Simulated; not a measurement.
# Zr4Ga4Ge4, PBE: a self-consistent calculation at fixed positions

Program: an electronic-structure code (development build), plane waves with its own PAW datasets. The cell is a known structure type with other elements put in, then strained and with its atoms displaced. It was generated, and needn't be a real material.

## Input

Lengths are in Å, energies in eV and positions fractional. Keys for the starting density, mixing and convergence are left out.

```yaml
crystal:
  lattice:
    - [3.876478, 0.009241, -0.002474]
    - [-1.930236, 3.349334, 0.005672]
    - [-0.010139, 0.020986, 15.855759]
  atoms:
    - { symbol: Zr, position: [0.051035, 0.047648, 0.254092] }
    - { symbol: Zr, position: [0.969486, 0.990677, 0.741089] }
    - { symbol: Ga, position: [0.249951, 0.65957, 0.157522] }
    - { symbol: Ga, position: [0.70015, 0.322249, 0.645876] }
    - { symbol: Ga, position: [0.296128, 0.621357, 0.357872] }
    - { symbol: Ga, position: [0.62485, 0.352299, 0.851544] }
    - { symbol: Ge, position: [0.34308, 0.701311, 0.616367] }
    - { symbol: Ge, position: [0.697271, 0.324459, 0.117729] }
    - { symbol: Ge, position: [0.380751, 0.738355, 0.887082] }
    - { symbol: Ge, position: [0.639968, 0.311116, 0.393928] }
    - { symbol: Zr, position: [0.004249, 0.997069, 0.995594] }
    - { symbol: Zr, position: [0.005917, 0.995764, 0.497018] }
kpoints:
  mp_grid: { grid: [5, 5, 2], shift: [0.0, 0.0, 0.5] }
magnetization:
  spin_polarized: false
scf:
  occupations: { method: fermi_dirac }
  lower_state_search: "off"
hamiltonian:
  pseudopotentials: { kind: paw }
  xc: pbe
basis:
  ecutwfc: 420
```

## Result

- Free energy: -49045.6336 eV per cell, -4087.1361 eV per atom (its zero depends on the PAW datasets)
- Energy extrapolated to zero smearing: -49045.5450 eV per cell
- Valence electrons: 156
- k-points at the start of the run: 25
- Spin: not polarised

Electrons near each atom are the smooth valence density's integral over a sphere (radii in Å: Zr 1.40, Ga 1.40, Ge 1.40). The spheres may overlap, only waves up to 11 Å⁻¹ are summed, and the values aren't ionic charges.

| Atom | Electrons |
|---|---|
| Zr 1 | 10.30 |
| Zr 2 | 10.17 |
| Ga 3 | 12.98 |
| Ga 4 | 12.87 |
| Ga 5 | 12.72 |
| Ga 6 | 12.78 |
| Ge 7 | 13.59 |
| Ge 8 | 13.60 |
| Ge 9 | 13.59 |
| Ge 10 | 13.53 |
| Zr 11 | 10.00 |
| Zr 12 | 10.05 |

Long-wave Fourier components of the smooth valence density, as its integral over the cell times exp(-iG·r), in electrons:

| h k l | d, Å | Re | Im |
|---|---|---|---|
| 0 0 1 | 15.856 | -2.57 | 0.23 |
| 0 0 2 | 7.928 | -6.45 | 0.57 |
| 0 0 3 | 5.285 | -0.61 | 0.94 |
| 0 0 4 | 3.964 | -45.5 | 9.08 |
| 1 0 0 | 3.363 | -9.45 | -2.11 |
| 0 1 0 | 3.354 | -8.20 | -1.54 |
| 1 -1 0 | 3.349 | -19.3 | -2.87 |
| 1 0 1 | 3.290 | -9.52 | -6.72 |
| 1 0 -1 | 3.290 | 9.74 | 8.85 |
| 0 1 1 | 3.283 | -1.24 | 7.20 |
| 0 1 -1 | 3.280 | 4.07 | -2.91 |
| 1 -1 -1 | 3.279 | -2.20 | -5.17 |
| 1 -1 1 | 3.276 | 1.43 | 0.65 |
| 0 0 5 | 3.171 | 3.44 | -2.06 |

This state isn't known to be the ground state.
